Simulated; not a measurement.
# V2Pd4, r2SCAN: a self-consistent calculation at fixed positions

Program: an electronic-structure code (development build), plane waves with its own PAW datasets. The cell is strained, with displaced atoms. It was generated, and needn't be a real material.

## Input

Lengths are in Å, energies in eV and positions fractional. Keys for the starting density, mixing and convergence are left out.

```yaml
crystal:
  lattice:
    - [0.006613, -0.011752, 3.798204]
    - [5.566731, 0.016263, 0.009697]
    - [1.400573, 4.190403, -1.909602]
  atoms:
    - { symbol: V, position: [0.027662, 0.011497, 0.974486] }
    - { symbol: V, position: [0.99935, 0.481626, 0.007499] }
    - { symbol: Pd, position: [0.369874, 0.307158, 0.69635] }
    - { symbol: Pd, position: [0.339095, 0.818888, 0.70822] }
    - { symbol: Pd, position: [0.647154, 0.161968, 0.301145] }
    - { symbol: Pd, position: [0.647834, 0.645803, 0.329907] }
kpoints:
  mp_grid: { grid: [5, 4, 4], shift: [0.5, 0.5, 0.5] }
magnetization:
  spin_polarized: false
scf:
  occupations: { method: fermi_dirac }
  lower_state_search: "off"
hamiltonian:
  pseudopotentials: { kind: paw }
  xc: r2scan
basis:
  ecutwfc: 500
```

## Result

- Free energy: -33778.2618 eV per cell, -5629.7103 eV per atom (its zero depends on the PAW datasets)
- Energy extrapolated to zero smearing: -33778.1742 eV per cell
- Valence electrons: 98
- k-points at the start of the run: 40
- Spin: not polarised

Electrons near each atom are the smooth valence density's integral over a sphere (radii in Å: V 1.40, Pd 1.40). The spheres may overlap, only waves up to 11 Å⁻¹ are summed, and the values aren't ionic charges.

| Atom | Electrons |
|---|---|
| V 1 | 12.23 |
| V 2 | 12.15 |
| Pd 3 | 17.57 |
| Pd 4 | 17.47 |
| Pd 5 | 17.52 |
| Pd 6 | 17.44 |

Long-wave Fourier components of the smooth valence density, as the integral over the cell of the density times exp(-iG·r), in electrons:

| h k l | d, Å | Re | Im |
|---|---|---|---|
| 0 1 0 | 5.272 | -0.20 | -3.39 |
| 0 0 1 | 4.180 | 0.30 | 2.33 |
| 0 1 1 | 3.950 | 0.40 | 1.15 |
| 1 0 -1 | 3.466 | -9.71 | -4.04 |
| 1 0 0 | 3.450 | -13.1 | -1.25 |
| 1 1 0 | 3.087 | 2.15 | -2.77 |
| 1 -1 -1 | 3.083 | -4.52 | 0.16 |
| 0 1 -1 | 2.859 | 2.57 | -4.85 |
| 1 1 -1 | 2.740 | -0.33 | -3.44 |
| 1 -1 0 | 2.721 | -0.68 | -3.81 |
| 0 2 1 | 2.646 | -9.94 | -2.19 |
| 0 2 0 | 2.636 | -7.33 | -3.97 |
| 1 -1 -2 | 2.296 | 3.94 | -1.65 |
| 1 1 1 | 2.288 | 0.21 | -0.24 |

This state isn't known to be the ground state.
